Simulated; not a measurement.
# C2Cl2O4Pb2F, PBE: a self-consistent calculation at fixed positions

Program: an electronic-structure code (development build), plane waves with its own PAW datasets. The cell is a crystal's, with a point defect. It was generated, and needn't be a real material.

## Input

Lengths are in Å, energies in eV and positions fractional. Keys for the starting density, mixing and convergence are left out.

```yaml
crystal:
  lattice:
    - [3.145893, 2.978739, 0.02079]
    - [3.171845, -3.004998, 0.030797]
    - [0.83211, 0.012192, -9.756714]
  atoms:
    - { symbol: C, position: [0.63841, 0.34723, 0.495057] }
    - { symbol: C, position: [0.367084, 0.668207, 0.49458] }
    - { symbol: Cl, position: [0.288112, 0.246618, 0.89089] }
    - { symbol: Cl, position: [0.723661, 0.718329, 0.115607] }
    - { symbol: O, position: [0.775569, 0.35729, 0.621165] }
    - { symbol: O, position: [0.677744, 0.229763, 0.386647] }
    - { symbol: O, position: [0.176536, 0.686672, 0.395649] }
    - { symbol: O, position: [0.337206, 0.831189, 0.620247] }
    - { symbol: Pb, position: [0.814533, 0.76252, 0.789079] }
    - { symbol: Pb, position: [0.221983, 0.244888, 0.215057] }
    - { symbol: F, position: [0.779889, 0.661308, 0.361815] }
kpoints:
  mp_grid: { grid: [4, 4, 2], shift: [0.5, 0.5, 0.0] }
magnetization:
  spin_polarized: true
scf:
  occupations: { method: cold, width: 0.0278 }
hamiltonian:
  pseudopotentials: { kind: paw }
  xc: pbe
total_charge: 1
basis:
  ecutwfc: 420
```

## Result

- Free energy: -29550.9397 eV per cell, -2686.4491 eV per atom (its zero depends on the PAW datasets)
- Energy extrapolated to zero smearing: -29550.9397 eV per cell
- Valence electrons: 80
- k-points at the start of the run: 16
- Spin: collinear, with every site's spin moment under 0.01 μB

Electrons near each atom are the smooth valence density's integral over a sphere (radii in Å: C 1.06, Cl 1.28, O 0.95, Pb 1.40, F 0.96). The spheres may overlap, only waves up to 11 Å⁻¹ are summed, and the values aren't ionic charges.

| Atom | Electrons |
|---|---|
| C 1 | 5.04 |
| C 2 | 4.49 |
| Cl 3 | 6.09 |
| Cl 4 | 6.09 |
| O 5 | 5.65 |
| O 6 | 5.97 |
| O 7 | 5.77 |
| O 8 | 5.59 |
| Pb 9 | 11.62 |
| Pb 10 | 11.61 |
| F 11 | 6.60 |

Long-wave Fourier components of the smooth valence density, as its integral over the cell times exp(-iG·r), in electrons:

| h k l | d, Å | Re | Im |
|---|---|---|---|
| 0 0 1 | 9.763 | -13.4 | -5.00 |
| 0 0 2 | 4.882 | -9.29 | 6.78 |
| 0 1 0 | 4.357 | -8.10 | 5.38 |
| 1 0 0 | 4.319 | -0.89 | 6.30 |
| 0 1 1 | 4.056 | -2.79 | 0.26 |
| 1 0 1 | 4.033 | -3.11 | -4.36 |
| 0 1 -1 | 3.906 | 14.6 | -7.52 |
| 1 0 -1 | 3.872 | 10.5 | -4.07 |
| 0 1 2 | 3.336 | -6.55 | -2.86 |
| 1 0 2 | 3.327 | -11.6 | 2.11 |
| 0 0 3 | 3.254 | -3.53 | -3.68 |
| 0 1 -2 | 3.172 | 0.39 | 2.20 |
| 1 0 -2 | 3.150 | -2.76 | -3.94 |
| 1 1 0 | 3.150 | -10.5 | -2.20 |

This state isn't known to be the ground state.
